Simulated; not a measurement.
# C4B4Tb2, r2SCAN: a self-consistent calculation at fixed positions

Program: an electronic-structure code (development build), plane waves with its own PAW datasets. The cell is strained, with displaced atoms. It was generated, and needn't be a real material.

## Input

Lengths are in Å, energies in eV and positions fractional. Keys for the starting density, mixing and convergence are left out.

```yaml
crystal:
  lattice:
    - [5.476993, 0.111509, 0.016235]
    - [0.111509, 5.24192, -0.006429]
    - [0.010881, -0.004309, 3.475676]
  atoms:
    - { symbol: C, position: [0.172282, 0.656225, 0.510275] }
    - { symbol: C, position: [0.336634, 0.188324, 0.498415] }
    - { symbol: C, position: [0.855891, 0.333524, 0.509005] }
    - { symbol: C, position: [0.667035, 0.81409, 0.505394] }
    - { symbol: B, position: [0.364472, 0.879361, 0.531976] }
    - { symbol: B, position: [0.129944, 0.368829, 0.52096] }
    - { symbol: B, position: [0.641371, 0.108415, 0.446461] }
    - { symbol: B, position: [0.853294, 0.647717, 0.535654] }
    - { symbol: Tb, position: [0.001875, 0.016616, 1.6e-05] }
    - { symbol: Tb, position: [0.490288, 0.487079, 0.031483] }
kpoints:
  mp_grid: { grid: [4, 4, 5], shift: [0.0, 0.5, 0.0] }
magnetization:
  spin_polarized: false
scf:
  occupations: { method: fermi_dirac }
  lower_state_search: standard
hamiltonian:
  pseudopotentials: { kind: paw }
  xc: r2scan
basis:
  ecutwfc: 500
```

## Result

- Free energy: -21538.6328 eV per cell, -2153.8633 eV per atom (its zero depends on the PAW datasets)
- Energy extrapolated to zero smearing: -21538.5340 eV per cell
- Valence electrons: 66
- k-points at the start of the run: 40
- Spin: not polarised

Electrons near each atom are the smooth valence density's integral over a sphere (radii in Å: C 1.06, B 1.15, Tb 1.40). The spheres may overlap, only waves up to 11 Å⁻¹ are summed, and the values aren't ionic charges.

| Atom | Electrons |
|---|---|
| C 1 | 4.24 |
| C 2 | 4.38 |
| C 3 | 4.26 |
| C 4 | 4.58 |
| B 5 | 3.55 |
| B 6 | 4.27 |
| B 7 | 3.51 |
| B 8 | 4.01 |
| Tb 9 | 17.01 |
| Tb 10 | 17.00 |

Long-wave Fourier components of the smooth valence density, as its integral over the cell times exp(-iG·r), in electrons:

| h k l | d, Å | Re | Im |
|---|---|---|---|
| 1 0 0 | 5.473 | 0.30 | -1.23 |
| 0 1 0 | 5.239 | -0.52 | -2.79 |
| 1 1 0 | 3.866 | 20.2 | 0.34 |
| 1 -1 0 | 3.708 | 21.6 | 1.95 |
| 0 0 1 | 3.476 | 8.00 | -1.79 |
| 1 0 1 | 2.942 | 0.23 | 2.11 |
| 1 0 -1 | 2.926 | -0.24 | -3.47 |
| 0 1 -1 | 2.900 | 1.54 | -3.85 |
| 0 1 1 | 2.893 | -0.16 | -0.51 |
| 2 0 0 | 2.737 | 16.5 | 1.37 |
| 0 2 0 | 2.619 | 15.2 | -0.47 |
| 1 1 1 | 2.588 | 25.5 | -1.98 |
| 1 1 -1 | 2.582 | 23.7 | 2.63 |
| 1 -1 1 | 2.544 | 22.9 | -1.93 |

This state isn't known to be the ground state.
